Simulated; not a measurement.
# Cl2O8As2Ir4, r2SCAN: a self-consistent calculation at fixed positions

Program: an electronic-structure code (development build), plane waves with its own PAW datasets. The cell is a known structure type with other elements put in, at an estimated volume. It was generated, and needn't be a real material.

## Input

Lengths are in Å, energies in eV and positions fractional. Keys for the starting density, mixing and convergence are left out.

```yaml
crystal:
  lattice:
    - [6.987807, 0.0, 0.0]
    - [0.0, 6.69631, 0.0]
    - [-0.097911, 0.0, 5.008328]
  atoms:
    - { symbol: Cl, position: [0.2414, 0.25, 0.8378] }
    - { symbol: Cl, position: [0.7586, 0.75, 0.1622] }
    - { symbol: O, position: [0.4494, 0.75, 0.6683] }
    - { symbol: O, position: [0.5506, 0.25, 0.3317] }
    - { symbol: As, position: [0.2373, 0.75, 0.5088] }
    - { symbol: As, position: [0.7627, 0.25, 0.4912] }
    - { symbol: O, position: [0.0641, 0.75, 0.7567] }
    - { symbol: O, position: [0.9359, 0.25, 0.2433] }
    - { symbol: O, position: [0.1987, 0.5448, 0.3086] }
    - { symbol: O, position: [0.8013, 0.0448, 0.6914] }
    - { symbol: O, position: [0.8013, 0.4552, 0.6914] }
    - { symbol: O, position: [0.1987, 0.9552, 0.3086] }
    - { symbol: Ir, position: [0.0, 0.0, 0.0] }
    - { symbol: Ir, position: [0.0, 0.5, 0.0] }
    - { symbol: Ir, position: [0.2736, 0.25, 0.3535] }
    - { symbol: Ir, position: [0.7264, 0.75, 0.6465] }
kpoints:
  mp_grid: { grid: [3, 3, 4], shift: [0.5, 0.5, 0.0] }
magnetization:
  spin_polarized: false
scf:
  occupations: { method: fermi_dirac }
  lower_state_search: "off"
hamiltonian:
  pseudopotentials: { kind: paw }
  xc: r2scan
basis:
  ecutwfc: 500
```

## Result

- Free energy: -64223.8360 eV per cell, -4013.9898 eV per atom (its zero depends on the PAW datasets)
- Energy extrapolated to zero smearing: -64223.6868 eV per cell
- Valence electrons: 160
- k-points at the start of the run: 14
- Spin: not polarised

Electrons near each atom are the smooth valence density's integral over a sphere (radii in Å: Cl 1.28, O 0.95, As 1.40, Ir 1.40). The spheres may overlap, only waves up to 11 Å⁻¹ are summed, and the values aren't ionic charges.

| Atom | Electrons |
|---|---|
| Cl 1 | 6.31 |
| Cl 2 | 6.31 |
| O 3 | 5.85 |
| O 4 | 5.85 |
| As 5 | 16.45 |
| As 6 | 16.45 |
| O 7 | 5.80 |
| O 8 | 5.80 |
| O 9 | 5.84 |
| O 10 | 5.84 |
| O 11 | 5.84 |
| O 12 | 5.84 |
| Ir 13 | 16.01 |
| Ir 14 | 16.01 |
| Ir 15 | 16.11 |
| Ir 16 | 16.11 |

Long-wave Fourier components of the smooth valence density, as its integral over the cell times exp(-iG·r), in electrons:

| h k l | d, Å | Re | Im |
|---|---|---|---|
| 1 0 0 | 6.987 | 35.4 | 0.00 |
| 0 0 1 | 5.008 | -20.8 | 0.00 |
| 1 1 0 | 4.834 | 0.33 | 0.00 |
| 1 -1 0 | 4.834 | -0.33 | 0.00 |
| 1 0 -1 | 4.109 | 50.0 | 0.00 |
| 1 0 1 | 4.033 | 6.82 | 0.00 |
| 0 1 1 | 4.011 | -26.6 | 0.00 |
| 0 1 -1 | 4.011 | 26.6 | 0.00 |
| 1 1 -1 | 3.502 | -19.0 | 0.00 |
| 1 -1 -1 | 3.502 | 19.0 | 0.00 |
| 2 0 0 | 3.493 | -29.2 | 0.00 |
| 1 1 1 | 3.455 | -11.2 | 0.00 |
| 1 -1 1 | 3.455 | 11.2 | 0.00 |
| 0 2 0 | 3.348 | -31.6 | 0.00 |

This state isn't known to be the ground state.
